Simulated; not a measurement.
# Pd3Y, PBE: a self-consistent calculation at fixed positions

Program: an electronic-structure code (development build), plane waves with its own PAW datasets. The cell is a known structure type with other elements put in, at an estimated volume. It was generated, and needn't be a real material.

## Input

Lengths are in Å, energies in eV and positions fractional. Keys for the starting density, mixing and convergence are left out.

```yaml
crystal:
  lattice:
    - [3.91387862, 0.0, 0.0]
    - [0.0, 3.91387862, 0.0]
    - [0.0, 0.0, 3.91387862]
  atoms:
    - { symbol: Pd, position: [0.0, 0.5, 0.5], spin: 1, spin_axis: [0.44413, -0.89363, 0.06467] }
    - { symbol: Pd, position: [0.5, 0.0, 0.5], spin: 1, spin_axis: [-0.35352, 0.89706, 0.26516] }
    - { symbol: Pd, position: [0.5, 0.5, 0.0], spin: 1, spin_axis: [0.29174, 0.36031, 0.88604] }
    - { symbol: "Y", position: [0.0, 0.0, 0.0] }
kpoints:
  mp_grid: { grid: [5, 5, 5], shift: [0.5, 0.5, 0.5] }
magnetization:
  noncollinear: true
  spin_orbit: false
scf:
  occupations: { method: fermi_dirac }
hamiltonian:
  pseudopotentials: { kind: paw }
  xc: pbe
basis:
  ecutwfc: 420
```

## Result

- Free energy: -24769.8272 eV per cell, -6192.4568 eV per atom (its zero depends on the PAW datasets)
- Energy extrapolated to zero smearing: -24769.7920 eV per cell
- Valence electrons: 65
- k-points at the start of the run: 27
- Spin: spinor wavefunctions, with every site's spin moment under 0.01 μB

Electrons near each atom are the smooth valence density's integral over a sphere (radii in Å: Pd 1.40, Y 1.40). The spheres may overlap, only waves up to 11 Å⁻¹ are summed, and the values aren't ionic charges.

| Atom | Electrons |
|---|---|
| Pd 1 | 17.60 |
| Pd 2 | 17.60 |
| Pd 3 | 17.60 |
| Y 4 | 9.35 |

Long-wave Fourier components of the smooth valence density, as its integral over the cell times exp(-iG·r), in electrons:

| h k l | d, Å | Re | Im |
|---|---|---|---|
| 0 0 1 | 3.914 | -6.96 | 0.00 |
| 0 1 0 | 3.914 | -6.96 | 0.00 |
| 1 0 0 | 3.914 | -6.96 | 0.00 |
| 0 1 1 | 2.768 | -6.10 | 0.00 |
| 0 1 -1 | 2.768 | -6.10 | 0.00 |
| 1 0 1 | 2.768 | -6.10 | 0.00 |
| 1 0 -1 | 2.768 | -6.10 | 0.00 |
| 1 1 0 | 2.768 | -6.10 | 0.00 |
| 1 -1 0 | 2.768 | -6.10 | 0.00 |
| 1 1 1 | 2.260 | 29.8 | 0.00 |
| 1 1 -1 | 2.260 | 29.8 | 0.00 |
| 1 -1 1 | 2.260 | 29.8 | 0.00 |
| 1 -1 -1 | 2.260 | 29.8 | 0.00 |
| 0 0 2 | 1.957 | 24.1 | 0.00 |

This state isn't known to be the ground state.
